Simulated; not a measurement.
# In2Sb4Se8Cl2, a composed functional: a self-consistent calculation at fixed positions

Program: an electronic-structure code (development build), plane waves with its own PAW datasets. The cell is a known structure type with other elements put in, then strained and with its atoms displaced. It was generated, and needn't be a real material.

## Input

Lengths are in Å, energies in eV and positions fractional. Keys for the starting density, mixing and convergence are left out.

```yaml
crystal:
  lattice:
    - [0.001956, 3.831886, 0.000239]
    - [10.011265, -1.91084, 0.006157]
    - [-4.384506, 1.913081, -10.111129]
  atoms:
    - { symbol: In, position: [0.35911, 0.123639, 0.443508] }
    - { symbol: In, position: [0.672584, 0.877836, 0.574854] }
    - { symbol: Sb, position: [0.069478, 0.316151, 0.225448] }
    - { symbol: Sb, position: [0.967794, 0.703559, 0.792999] }
    - { symbol: Sb, position: [0.697816, 0.329913, 0.903474] }
    - { symbol: Sb, position: [0.283994, 0.677223, 0.09362] }
    - { symbol: Se, position: [0.196334, 0.073701, 0.659456] }
    - { symbol: Se, position: [0.797281, 0.931687, 0.35401] }
    - { symbol: Se, position: [0.329459, 0.478261, 0.860366] }
    - { symbol: Se, position: [0.697299, 0.498519, 0.133218] }
    - { symbol: Se, position: [0.105147, 0.179819, 0.96595] }
    - { symbol: Se, position: [0.912874, 0.837803, 0.039979] }
    - { symbol: Se, position: [0.475234, 0.132992, 0.212412] }
    - { symbol: Se, position: [0.542217, 0.866713, 0.780739] }
    - { symbol: Cl, position: [0.901997, 0.325477, 0.528712] }
    - { symbol: Cl, position: [0.138529, 0.653499, 0.446659] }
kpoints:
  mp_grid: { grid: [5, 2, 2], shift: [0.0, 0.0, 0.5] }
magnetization:
  spin_polarized: false
scf:
  occupations: { method: gaussian, width: 0.1692 }
  lower_state_search: "off"
hamiltonian:
  pseudopotentials: { kind: paw }
  xc: { exchange: slater, correlation: lda }
basis:
  ecutwfc: 420
```

## Result

- Free energy: -81416.4349 eV per cell, -5088.5272 eV per atom (its zero depends on the PAW datasets)
- Energy extrapolated to zero smearing: -81416.4347 eV per cell
- Valence electrons: 228
- k-points at the start of the run: 10
- Spin: not polarised

Electrons near each atom are the smooth valence density's integral over a sphere (radii in Å: In 1.40, Sb 1.40, Se 1.40, Cl 1.28). The spheres may overlap, only waves up to 11 Å⁻¹ are summed, and the values aren't ionic charges.

| Atom | Electrons |
|---|---|
| In 1 | 11.57 |
| In 2 | 11.62 |
| Sb 3 | 13.07 |
| Sb 4 | 13.14 |
| Sb 5 | 13.31 |
| Sb 6 | 13.10 |
| Se 7 | 15.11 |
| Se 8 | 15.08 |
| Se 9 | 15.22 |
| Se 10 | 15.18 |
| Se 11 | 15.08 |
| Se 12 | 15.10 |
| Se 13 | 15.08 |
| Se 14 | 15.27 |
| Cl 15 | 6.15 |
| Cl 16 | 6.11 |

Long-wave Fourier components of the smooth valence density, as its integral over the cell times exp(-iG·r), in electrons:

| h k l | d, Å | Re | Im |
|---|---|---|---|
| 0 0 1 | 10.108 | 33.1 | 0.88 |
| 0 1 0 | 9.183 | 20.2 | -3.14 |
| 0 1 -1 | 8.751 | -19.9 | -2.52 |
| 0 1 1 | 5.751 | -53.0 | 2.17 |
| 0 1 -2 | 5.437 | -10.6 | 2.48 |
| 0 0 2 | 5.054 | -3.03 | 1.26 |
| 0 2 -1 | 4.997 | -5.11 | 5.67 |
| 0 2 0 | 4.591 | -9.01 | 6.84 |
| 0 2 -2 | 4.375 | 3.42 | -0.34 |
| 0 1 2 | 3.830 | 7.22 | -4.17 |
| 1 0 0 | 3.744 | 4.81 | -1.30 |
| 1 -1 1 | 3.743 | 4.33 | -0.42 |
| 0 1 -3 | 3.672 | -12.2 | 4.89 |
| 0 2 1 | 3.666 | -27.3 | 2.15 |

This state isn't known to be the ground state.
